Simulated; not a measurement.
# Bi4O10Si2, a composed functional: a self-consistent calculation at fixed positions

Program: an electronic-structure code (development build), plane waves with its own PAW datasets. The cell is a known structure type with other elements put in, at an estimated volume. It was generated, and needn't be a real material.

## Input

Lengths are in Å, energies in eV and positions fractional. Keys for the starting density, mixing and convergence are left out.

```yaml
crystal:
  lattice:
    - [0.0, 5.450357, 0.0]
    - [7.772688, -2.725179, 0.0]
    - [0.0, 0.0, -5.334266]
  atoms:
    - { symbol: Bi, position: [0.38585, 0.33554, 0.75] }
    - { symbol: Bi, position: [0.61415, 0.66446, 0.25] }
    - { symbol: Bi, position: [0.05031, 0.66446, 0.75] }
    - { symbol: Bi, position: [0.94969, 0.33554, 0.25] }
    - { symbol: O, position: [0.579, 0.0, 0.471] }
    - { symbol: O, position: [0.421, 0.0, 0.971] }
    - { symbol: O, position: [0.2638, 0.1916, 0.334] }
    - { symbol: O, position: [0.7362, 0.8084, 0.834] }
    - { symbol: O, position: [0.0722, 0.8084, 0.334] }
    - { symbol: O, position: [0.9278, 0.1916, 0.834] }
    - { symbol: Si, position: [0.6862, 0.0, 0.7874] }
    - { symbol: Si, position: [0.3138, 0.0, 0.2874] }
    - { symbol: O, position: [0.735, 0.506, 0.525] }
    - { symbol: O, position: [0.265, 0.494, 0.025] }
    - { symbol: O, position: [0.229, 0.494, 0.525] }
    - { symbol: O, position: [0.771, 0.506, 0.025] }
kpoints:
  mp_grid: { grid: [4, 3, 4], shift: [0.0, 0.5, 0.0] }
magnetization:
  spin_polarized: false
scf:
  occupations: { method: gaussian, width: 0.1079 }
  lower_state_search: "off"
hamiltonian:
  pseudopotentials: { kind: paw }
  xc: { exchange: { pbe: 0.85, slater: 0.15 }, correlation: lyp }
basis:
  ecutwfc: 420
```

## Result

- Free energy: -56193.8878 eV per cell, -3512.1180 eV per atom (its zero depends on the PAW datasets)
- Energy extrapolated to zero smearing: -56193.8878 eV per cell
- Valence electrons: 128
- k-points at the start of the run: 21
- Spin: not polarised

Electrons near each atom are the smooth valence density's integral over a sphere (radii in Å: Bi 1.40, O 0.95, Si 1.40). The spheres may overlap, only waves up to 11 Å⁻¹ are summed, and the values aren't ionic charges.

| Atom | Electrons |
|---|---|
| Bi 1 | 12.73 |
| Bi 2 | 12.73 |
| Bi 3 | 12.73 |
| Bi 4 | 12.73 |
| O 5 | 5.80 |
| O 6 | 5.80 |
| O 7 | 5.73 |
| O 8 | 5.73 |
| O 9 | 5.73 |
| O 10 | 5.73 |
| Si 11 | 5.54 |
| Si 12 | 5.54 |
| O 13 | 5.73 |
| O 14 | 5.73 |
| O 15 | 5.73 |
| O 16 | 5.73 |

Long-wave Fourier components of the smooth valence density, as its integral over the cell times exp(-iG·r), in electrons:

| h k l | d, Å | Re | Im |
|---|---|---|---|
| 0 1 0 | 7.773 | -24.1 | 0.00 |
| 1 0 0 | 5.143 | 2.43 | 0.00 |
| 1 -1 0 | 5.143 | 2.43 | 0.00 |
| 0 2 0 | 3.886 | -0.28 | 0.00 |
| 1 1 0 | 3.755 | -20.9 | 0.00 |
| 1 -2 0 | 3.755 | -20.9 | 0.00 |
| 1 0 1 | 3.703 | 4.07 | 3.12 |
| 1 0 -1 | 3.703 | -4.07 | 3.12 |
| 1 -1 1 | 3.703 | 4.07 | 3.12 |
| 1 -1 -1 | 3.703 | -4.07 | 3.12 |
| 1 1 1 | 3.071 | -29.1 | -5.53 |
| 1 1 -1 | 3.071 | 29.1 | -5.53 |
| 1 -2 1 | 3.071 | -29.1 | -5.53 |
| 1 -2 -1 | 3.071 | 29.1 | -5.53 |

This state isn't known to be the ground state.
